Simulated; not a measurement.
# Tl2, r2SCAN: a self-consistent calculation at fixed positions

Program: an electronic-structure code (development build), plane waves with its own PAW datasets. The cell is a known structure type with other elements put in, at an estimated volume. It was generated, and needn't be a real material.

## Input

Lengths are in Å, energies in eV and positions fractional. Keys for the starting density, mixing and convergence are left out.

```yaml
crystal:
  lattice:
    - [1.879953, 3.25617, 0.0]
    - [-1.879953, 3.25617, 0.0]
    - [0.0, 0.0, 5.903824]
  atoms:
    - { symbol: Tl, position: [0.33333, 0.33334, 0.25] }
    - { symbol: Tl, position: [0.66666, 0.66667, 0.75] }
kpoints:
  mp_grid: { grid: [6, 6, 3], shift: [0.0, 0.0, 0.0] }
magnetization:
  spin_polarized: false
scf:
  occupations: { method: tetrahedron }
  lower_state_search: "off"
hamiltonian:
  pseudopotentials: { kind: paw }
  xc: r2scan
basis:
  ecutwfc: 500
```

## Result

- Free energy: -22916.9782 eV per cell, -11458.4891 eV per atom (its zero depends on the PAW datasets)
- Valence electrons: 26
- k-points at the start of the run: 14
- Spin: not polarised

Electrons near each atom are the smooth valence density's integral over a sphere (radii in Å: Tl 1.40). The spheres may overlap, only waves up to 11 Å⁻¹ are summed, and the values aren't ionic charges.

| Atom | Electrons |
|---|---|
| Tl 1 | 11.18 |
| Tl 2 | 11.18 |

Long-wave Fourier components of the smooth valence density, as its integral over the cell times exp(-iG·r), in electrons:

| h k l | d, Å | Re | Im |
|---|---|---|---|
| 0 1 0 | 3.256 | -7.50 | 0.00 |
| 1 1 0 | 3.256 | -7.50 | 0.00 |
| 1 0 0 | 3.256 | -7.50 | 0.00 |
| 0 0 2 | 2.952 | -13.5 | 0.00 |
| 0 1 1 | 2.851 | -11.3 | 0.00 |
| 0 1 -1 | 2.851 | 11.3 | 0.00 |
| 1 1 1 | 2.851 | 11.3 | 0.00 |
| 1 1 -1 | 2.851 | -11.3 | 0.00 |
| 1 0 1 | 2.851 | -11.3 | 0.00 |
| 1 0 -1 | 2.851 | 11.3 | 0.00 |
| 0 1 2 | 2.187 | 4.52 | 0.00 |
| 0 1 -2 | 2.187 | 4.52 | 0.00 |
| 1 0 2 | 2.187 | 4.52 | 0.00 |
| 1 0 -2 | 2.187 | 4.52 | 0.00 |

This state isn't known to be the ground state.
